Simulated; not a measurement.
# VAs, r2SCAN +U: a self-consistent calculation at fixed positions

Program: an electronic-structure code (development build), plane waves with its own PAW datasets. The cell is a known structure type with other elements put in, at an estimated volume. It was generated, and needn't be a real material.

## Input

Lengths are in Å, energies in eV and positions fractional. Keys for the starting density, mixing and convergence are left out.

```yaml
crystal:
  lattice:
    - [0.0, 2.56298219, 2.56298219]
    - [2.56298219, 0.0, 2.56298219]
    - [2.56298219, 2.56298219, 0.0]
  atoms:
    - { symbol: V, position: [0.0, 0.0, 0.0], spin: 2.0 }
    - { symbol: As, position: [0.5, 0.5, 0.5] }
kpoints:
  mp_grid: { grid: [6, 6, 6], shift: [0.0, 0.0, 0.0] }
magnetization:
  spin_polarized: true
scf:
  occupations: { method: fermi_dirac }
hamiltonian:
  pseudopotentials: { kind: paw }
  xc: r2scan
  hubbard:
    projectors: all-electron-ortho-atomic
    sites: [{ species: V, l: d, u_eff: 5.98 }]
basis:
  ecutwfc: 500
```

## Result

- Free energy: -7778.8176 eV per cell, -3889.4088 eV per atom (its zero depends on the PAW datasets)
- Energy extrapolated to zero smearing: -7778.8038 eV per cell
- Valence electrons: 28
- k-points at the start of the run: 112 (the crystal's symmetry wasn't imposed)
- Spin: collinear
- Total spin moment of the cell: about 2.2 μB

Electrons near each atom are the smooth valence density's integral over a sphere (radii in Å: V 1.40, As 1.40). The spheres may overlap, only waves up to 11 Å⁻¹ are summed, and the values aren't ionic charges. The spin moments are the program's own, from other spheres that don't overlap.

| Atom | Electrons | Spin moment, μB |
|---|---|---|
| V 1 | 12.10 | 2.30 |
| As 2 | 14.50 | -0.26 |

Eigenvalues of the Hubbard occupation matrices (spin up; spin down):

- V 1 3d: 0.07 0.28 0.79 0.99 0.99; 0.04 0.04 0.05 0.17 0.19

Long-wave Fourier components of the smooth valence density, as the integral over the cell of the density times exp(-iG·r), in electrons:

| h k l | d, Å | Re | Im |
|---|---|---|---|
| 0 0 1 | 2.959 | -1.82 | 0.00 |
| 0 1 0 | 2.959 | -1.82 | 0.00 |
| 1 0 0 | 2.959 | -1.82 | 0.00 |
| 1 1 1 | 2.959 | -1.82 | 0.00 |
| 0 1 1 | 2.563 | 16.2 | 0.00 |
| 1 0 1 | 2.563 | 16.4 | 0.00 |
| 1 1 0 | 2.563 | 16.4 | 0.00 |
| 0 1 -1 | 1.812 | 11.5 | 0.00 |
| 1 0 -1 | 1.812 | 11.5 | 0.00 |
| 1 1 2 | 1.812 | 11.5 | 0.00 |
| 1 -1 0 | 1.812 | 11.5 | 0.00 |
| 1 2 1 | 1.812 | 11.5 | 0.00 |
| 2 1 1 | 1.812 | 11.5 | 0.00 |
| 0 1 2 | 1.546 | -1.30 | 0.00 |

This state isn't known to be the ground state.
